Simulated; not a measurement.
# NH3, a composed functional: a self-consistent calculation at fixed positions

Program: an electronic-structure code (development build), plane waves with its own PAW datasets. The system is an isolated atom, molecule or cluster in a periodic box.

## Input

Lengths are in Å, energies in eV and positions fractional. Keys for the starting density, mixing and convergence are left out.

```yaml
crystal:
  lattice:
    - [11.141763, 0.0, 0.0]
    - [0.0, 10.177872, 0.0]
    - [0.0, 0.0, 11.266482]
  atoms:
    - { symbol: "N", position: [0.489920974, 0.52726876, 0.497858443] }
    - { symbol: H, position: [0.431834533, 0.507988976, 0.427054153] }
    - { symbol: H, position: [0.464004327, 0.47273124, 0.572945847] }
    - { symbol: H, position: [0.568165467, 0.497291745, 0.471712407] }
kpoints:
  mp_grid: { grid: [1, 1, 1], shift: [0.0, 0.0, 0.0] }
magnetization:
  spin_polarized: false
scf:
  occupations: { method: fixed }
  lower_state_search: "off"
hamiltonian:
  pseudopotentials: { kind: paw }
  xc: { exchange: pbe, correlation: lda }
basis:
  ecutwfc: 420
```

## Result

- Free energy: -440.9808 eV per cell, -110.2452 eV per atom (its zero depends on the PAW datasets)
- Valence electrons: 8
- k-points at the start of the run: 1
- Spin: not polarised

Electrons near each atom are the smooth valence density's integral over a sphere (radii in Å: N 1.02, H 0.66). The spheres may overlap, only waves up to 11 Å⁻¹ are summed, and the values aren't ionic charges.

| Atom | Electrons |
|---|---|
| N 1 | 5.42 |
| H 2 | 0.92 |
| H 3 | 0.90 |
| H 4 | 1.06 |

Long-wave Fourier components of the smooth valence density, as its integral over the cell times exp(-iG·r), in electrons:

| h k l | d, Å | Re | Im |
|---|---|---|---|
| 0 0 1 | 11.267 | -7.58 | -0.20 |
| 1 0 0 | 11.142 | -7.58 | -0.52 |
| 0 1 0 | 10.178 | -7.54 | 0.84 |
| 1 0 1 | 7.922 | 7.17 | 0.63 |
| 1 0 -1 | 7.922 | 7.21 | 0.30 |
| 0 1 1 | 7.553 | 7.21 | -0.62 |
| 0 1 -1 | 7.553 | 7.09 | -1.02 |
| 1 1 0 | 7.514 | 7.19 | -0.32 |
| 1 -1 0 | 7.514 | 7.09 | 1.30 |
| 1 1 1 | 6.252 | -6.87 | 0.17 |
| 1 1 -1 | 6.252 | -6.79 | 0.54 |
| 1 -1 1 | 6.252 | -6.66 | -1.37 |
| 1 -1 -1 | 6.252 | -6.81 | -1.08 |
| 0 0 2 | 5.633 | 6.48 | 0.37 |

This state isn't known to be the ground state.
